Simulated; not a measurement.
# O8N2Bi2, PBE: a self-consistent calculation at fixed positions

Program: an electronic-structure code (development build), plane waves with its own PAW datasets. The cell is a known structure type with other elements put in, then strained and with its atoms displaced. It was generated, and needn't be a real material.

## Input

Lengths are in Å, energies in eV and positions fractional. Keys for the starting density, mixing and convergence are left out.

```yaml
crystal:
  lattice:
    - [3.794864, -0.004606, -0.0641]
    - [1.906379, -7.552187, -0.172695]
    - [0.092401, -0.104376, -5.388096]
  atoms:
    - { symbol: O, position: [0.197571, 0.620128, 0.528013] }
    - { symbol: O, position: [0.748147, 0.379236, 0.99147] }
    - { symbol: O, position: [0.755183, 0.371961, 0.496236] }
    - { symbol: O, position: [0.177696, 0.664556, 0.975345] }
    - { symbol: "N", position: [0.021344, 0.826624, 0.742567] }
    - { symbol: "N", position: [0.897694, 0.209176, 0.250483] }
    - { symbol: Bi, position: [0.300656, 0.396021, 0.736598] }
    - { symbol: Bi, position: [0.674434, 0.628292, 0.257724] }
    - { symbol: O, position: [0.676942, 0.768776, 0.737855] }
    - { symbol: O, position: [0.401049, 0.170364, 0.231379] }
    - { symbol: O, position: [0.98524, 0.998717, 0.043614] }
    - { symbol: O, position: [0.963244, 0.013639, 0.515358] }
kpoints:
  mp_grid: { grid: [5, 3, 4], shift: [0.5, 0.5, 0.0] }
magnetization:
  spin_polarized: false
scf:
  occupations: { method: fermi_dirac, width: 0.0129 }
  lower_state_search: "off"
hamiltonian:
  pseudopotentials: { kind: paw }
  xc: pbe
basis:
  ecutwfc: 420
```

## Result

- Free energy: -30071.0012 eV per cell, -2505.9168 eV per atom (its zero depends on the PAW datasets)
- Energy extrapolated to zero smearing: -30070.9976 eV per cell
- Valence electrons: 88
- k-points at the start of the run: 31
- Spin: not polarised

Electrons near each atom are the smooth valence density's integral over a sphere (radii in Å: O 0.95, N 1.02, Bi 1.40). The spheres may overlap, only waves up to 11 Å⁻¹ are summed, and the values aren't ionic charges.

| Atom | Electrons |
|---|---|
| O 1 | 5.69 |
| O 2 | 5.54 |
| O 3 | 5.62 |
| O 4 | 5.52 |
| N 5 | 4.50 |
| N 6 | 4.19 |
| Bi 7 | 12.93 |
| Bi 8 | 12.58 |
| O 9 | 5.53 |
| O 10 | 5.24 |
| O 11 | 5.18 |
| O 12 | 5.22 |

Long-wave Fourier components of the smooth valence density, as its integral over the cell times exp(-iG·r), in electrons:

| h k l | d, Å | Re | Im |
|---|---|---|---|
| 0 1 0 | 7.546 | -16.5 | 2.11 |
| 0 0 1 | 5.383 | -1.72 | 1.06 |
| 0 1 1 | 4.463 | -1.85 | -3.62 |
| 0 1 -1 | 4.306 | 5.94 | 4.82 |
| 0 2 0 | 3.773 | -2.67 | -2.30 |
| 1 1 0 | 3.680 | 10.8 | 3.78 |
| 1 0 0 | 3.678 | 6.26 | 4.84 |
| 0 2 1 | 3.146 | -25.8 | 0.93 |
| 1 1 1 | 3.099 | -16.8 | -1.49 |
| 1 0 1 | 3.071 | 12.0 | 2.46 |
| 0 2 -1 | 3.036 | 20.8 | 0.07 |
| 1 2 0 | 3.031 | 3.07 | -1.65 |
| 1 -1 0 | 3.027 | 11.8 | -1.88 |
| 1 0 -1 | 3.004 | -11.3 | -3.72 |

This state isn't known to be the ground state.
